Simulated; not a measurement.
# Fe4P2O10, PBE: a self-consistent calculation at fixed positions

Program: an electronic-structure code (development build), plane waves with its own PAW datasets. The cell is strained, with displaced atoms. It was generated, and needn't be a real material.

## Input

Lengths are in Å, energies in eV and positions fractional. Keys for the starting density, mixing and convergence are left out.

```yaml
crystal:
  lattice:
    - [0.139381, 5.271978, 0.016673]
    - [5.241353, 0.139381, 0.007707]
    - [2.681372, 2.686221, -6.124987]
  atoms:
    - { symbol: Fe, position: [0.493687, 0.530675, 0.973124] }
    - { symbol: Fe, position: [0.442433, 0.994426, 0.508255] }
    - { symbol: Fe, position: [0.013396, 0.507252, 0.995973] }
    - { symbol: Fe, position: [0.526976, 0.510406, 0.480783] }
    - { symbol: P, position: [0.883483, 0.095456, 0.740152] }
    - { symbol: P, position: [0.109365, 0.880287, 0.2552] }
    - { symbol: O, position: [0.279605, 0.798123, 0.398209] }
    - { symbol: O, position: [0.859149, 0.80846, 0.880872] }
    - { symbol: O, position: [0.835475, 0.840843, 0.378875] }
    - { symbol: O, position: [0.812354, 0.329837, 0.863681] }
    - { symbol: O, position: [0.712195, 0.182851, 0.610888] }
    - { symbol: O, position: [0.187377, 0.732942, 0.096732] }
    - { symbol: O, position: [0.149663, 0.179045, 0.639457] }
    - { symbol: O, position: [0.150376, 0.184542, 0.126116] }
    - { symbol: O, position: [0.596873, 0.371828, 0.255073] }
    - { symbol: O, position: [0.364505, 0.64831, 0.750636] }
kpoints:
  mp_grid: { grid: [4, 4, 3], shift: [0.0, 0.0, 0.0] }
magnetization:
  spin_polarized: false
scf:
  occupations: { method: fermi_dirac }
  lower_state_search: "off"
hamiltonian:
  pseudopotentials: { kind: paw }
  xc: pbe
basis:
  ecutwfc: 420
```

## Result

- Free energy: -25099.9721 eV per cell, -1568.7483 eV per atom (its zero depends on the PAW datasets)
- Energy extrapolated to zero smearing: -25099.7490 eV per cell
- Valence electrons: 134
- k-points at the start of the run: 26
- Spin: not polarised

Electrons near each atom are the smooth valence density's integral over a sphere (radii in Å: Fe 1.40, P 1.39, O 0.95). The spheres may overlap, only waves up to 11 Å⁻¹ are summed, and the values aren't ionic charges.

| Atom | Electrons |
|---|---|
| Fe 1 | 16.02 |
| Fe 2 | 16.25 |
| Fe 3 | 16.63 |
| Fe 4 | 15.82 |
| P 5 | 11.27 |
| P 6 | 11.15 |
| O 7 | 5.93 |
| O 8 | 6.08 |
| O 9 | 6.11 |
| O 10 | 5.73 |
| O 11 | 5.97 |
| O 12 | 5.93 |
| O 13 | 6.21 |
| O 14 | 6.00 |
| O 15 | 5.59 |
| O 16 | 5.69 |

Long-wave Fourier components of the smooth valence density, as its integral over the cell times exp(-iG·r), in electrons:

| h k l | d, Å | Re | Im |
|---|---|---|---|
| 0 0 1 | 6.137 | -0.71 | 3.34 |
| 1 0 0 | 4.851 | -15.2 | -5.05 |
| 1 0 1 | 4.829 | 23.0 | 0.06 |
| 0 1 0 | 4.821 | -19.3 | 5.93 |
| 0 1 1 | 4.811 | -24.9 | 1.89 |
| 1 1 1 | 3.816 | 0.40 | 5.53 |
| 1 -1 0 | 3.618 | 0.80 | -3.05 |
| 1 1 0 | 3.250 | 19.2 | -7.35 |
| 1 0 -1 | 3.241 | 33.8 | -1.01 |
| 1 1 2 | 3.231 | -15.1 | 1.15 |
| 0 1 -1 | 3.228 | -34.1 | 3.56 |
| 1 0 2 | 3.221 | -32.8 | -9.41 |
| 0 1 2 | 3.220 | -36.0 | -3.44 |
| 1 -1 -1 | 3.120 | 12.3 | 8.41 |

This state isn't known to be the ground state.
